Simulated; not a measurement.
# Zn3Pd, a composed functional: a self-consistent calculation at fixed positions

Program: an electronic-structure code (development build), plane waves with its own PAW datasets. The cell is a known structure type with other elements put in, then strained and with its atoms displaced. It was generated, and needn't be a real material.

## Input

Lengths are in Å, energies in eV and positions fractional. Keys for the starting density, mixing and convergence are left out.

```yaml
crystal:
  lattice:
    - [3.840992, -0.01954, -0.041222]
    - [-0.01954, 3.895919, 0.105045]
    - [-0.041222, 0.105045, 3.745989]
  atoms:
    - { symbol: Zn, position: [0.012768, 0.498979, 0.521443] }
    - { symbol: Zn, position: [0.487329, 0.997271, 0.508763] }
    - { symbol: Zn, position: [0.505905, 0.490517, 0.013117] }
    - { symbol: Pd, position: [0.998304, 0.996457, 0.013776] }
kpoints:
  mp_grid: { grid: [5, 5, 5], shift: [0.0, 0.0, 0.5] }
magnetization:
  spin_polarized: false
scf:
  occupations: { method: methfessel_paxton, width: 0.0476 }
  lower_state_search: "off"
hamiltonian:
  pseudopotentials: { kind: paw }
  xc: { exchange: { slater: 0.46, b88: 0.54 }, correlation: lyp }
basis:
  ecutwfc: 420
```

## Result

- Free energy: -16724.1820 eV per cell, -4181.0455 eV per atom (its zero depends on the PAW datasets)
- Energy extrapolated to zero smearing: -16724.1819 eV per cell
- Valence electrons: 54
- k-points at the start of the run: 63
- Spin: not polarised

Electrons near each atom are the smooth valence density's integral over a sphere (radii in Å: Zn 1.40, Pd 1.40). The spheres may overlap, only waves up to 11 Å⁻¹ are summed, and the values aren't ionic charges.

| Atom | Electrons |
|---|---|
| Zn 1 | 11.50 |
| Zn 2 | 11.48 |
| Zn 3 | 11.49 |
| Pd 4 | 17.46 |

Long-wave Fourier components of the smooth valence density, as its integral over the cell times exp(-iG·r), in electrons:

| h k l | d, Å | Re | Im |
|---|---|---|---|
| 0 1 0 | 3.891 | 4.25 | -0.16 |
| 1 0 0 | 3.840 | 4.20 | -1.02 |
| 0 0 1 | 3.741 | 4.13 | -0.16 |
| 0 1 1 | 2.774 | 2.77 | -1.25 |
| 1 -1 0 | 2.746 | 2.80 | -0.71 |
| 1 1 0 | 2.721 | 2.80 | 0.35 |
| 1 0 -1 | 2.709 | 2.62 | 1.31 |
| 1 0 1 | 2.652 | 2.82 | 2.02 |
| 0 1 -1 | 2.626 | 2.52 | 0.56 |
| 1 -1 -1 | 2.273 | 29.8 | 1.72 |
| 1 1 1 | 2.225 | 29.1 | -2.02 |
| 1 1 -1 | 2.176 | 28.5 | 3.14 |
| 1 -1 1 | 2.159 | 28.1 | -3.44 |
| 0 2 0 | 1.946 | 25.6 | 1.34 |

This state isn't known to be the ground state.
